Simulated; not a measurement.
# Sb4V2F10, r2SCAN: a self-consistent calculation at fixed positions

Program: an electronic-structure code (development build), plane waves with its own PAW datasets. The cell is a known structure type with other elements put in, at an estimated volume. It was generated, and needn't be a real material.

## Input

Lengths are in Å, energies in eV and positions fractional. Keys for the starting density, mixing and convergence are left out.

```yaml
crystal:
  lattice:
    - [0.0, 4.990868, 0.0]
    - [9.36699, -2.495434, 0.0]
    - [0.514146, 0.0, -5.704653]
  atoms:
    - { symbol: Sb, position: [0.88154, 0.32252, 0.8486] }
    - { symbol: Sb, position: [0.55902, 0.67748, 0.6514] }
    - { symbol: Sb, position: [0.11846, 0.67748, 0.1514] }
    - { symbol: Sb, position: [0.44098, 0.32252, 0.3486] }
    - { symbol: V, position: [0.37157, 0.0, 0.75] }
    - { symbol: V, position: [0.62843, 0.0, 0.25] }
    - { symbol: F, position: [0.0412, 0.0, 0.75] }
    - { symbol: F, position: [0.9588, 0.0, 0.25] }
    - { symbol: F, position: [0.5673, 0.1434, 0.978] }
    - { symbol: F, position: [0.4239, 0.8566, 0.522] }
    - { symbol: F, position: [0.4327, 0.8566, 0.022] }
    - { symbol: F, position: [0.5761, 0.1434, 0.478] }
    - { symbol: F, position: [0.6204, 0.4124, 0.6488] }
    - { symbol: F, position: [0.208, 0.5876, 0.8512] }
    - { symbol: F, position: [0.3796, 0.5876, 0.3512] }
    - { symbol: F, position: [0.792, 0.4124, 0.1488] }
kpoints:
  mp_grid: { grid: [4, 2, 3], shift: [0.5, 0.0, 0.0] }
magnetization:
  spin_polarized: false
scf:
  occupations: { method: fermi_dirac }
  lower_state_search: "off"
hamiltonian:
  pseudopotentials: { kind: paw }
  xc: r2scan
basis:
  ecutwfc: 500
```

## Result

- Free energy: -39917.8013 eV per cell, -2494.8626 eV per atom (its zero depends on the PAW datasets)
- Energy extrapolated to zero smearing: -39917.5929 eV per cell
- Valence electrons: 156
- k-points at the start of the run: 12
- Spin: not polarised

Electrons near each atom are the smooth valence density's integral over a sphere (radii in Å: Sb 1.40, V 1.40, F 0.96). The spheres may overlap, only waves up to 11 Å⁻¹ are summed, and the values aren't ionic charges.

| Atom | Electrons |
|---|---|
| Sb 1 | 13.08 |
| Sb 2 | 13.08 |
| Sb 3 | 13.08 |
| Sb 4 | 13.08 |
| V 5 | 13.19 |
| V 6 | 13.19 |
| F 7 | 6.81 |
| F 8 | 6.81 |
| F 9 | 6.79 |
| F 10 | 6.79 |
| F 11 | 6.79 |
| F 12 | 6.79 |
| F 13 | 6.78 |
| F 14 | 6.78 |
| F 15 | 6.78 |
| F 16 | 6.78 |

Long-wave Fourier components of the smooth valence density, as its integral over the cell times exp(-iG·r), in electrons:

| h k l | d, Å | Re | Im |
|---|---|---|---|
| 0 1 0 | 9.329 | 7.16 | 0.00 |
| 1 0 0 | 4.821 | -35.2 | 0.00 |
| 1 -1 0 | 4.821 | -35.2 | 0.00 |
| 0 2 0 | 4.665 | 10.5 | 0.00 |
| 1 1 0 | 3.893 | 15.5 | 0.00 |
| 1 -2 0 | 3.893 | 15.5 | 0.00 |
| 1 0 1 | 3.725 | 28.5 | 0.00 |
| 1 -1 -1 | 3.725 | -28.5 | 0.00 |
| 1 0 -1 | 3.641 | 23.8 | 0.00 |
| 1 -1 1 | 3.641 | -23.8 | 0.00 |
| 1 1 1 | 3.303 | 36.0 | 0.00 |
| 1 -2 -1 | 3.303 | -36.0 | 0.00 |
| 1 1 -1 | 3.134 | -40.7 | 0.00 |
| 1 -2 1 | 3.134 | 40.7 | 0.00 |

This state isn't known to be the ground state.
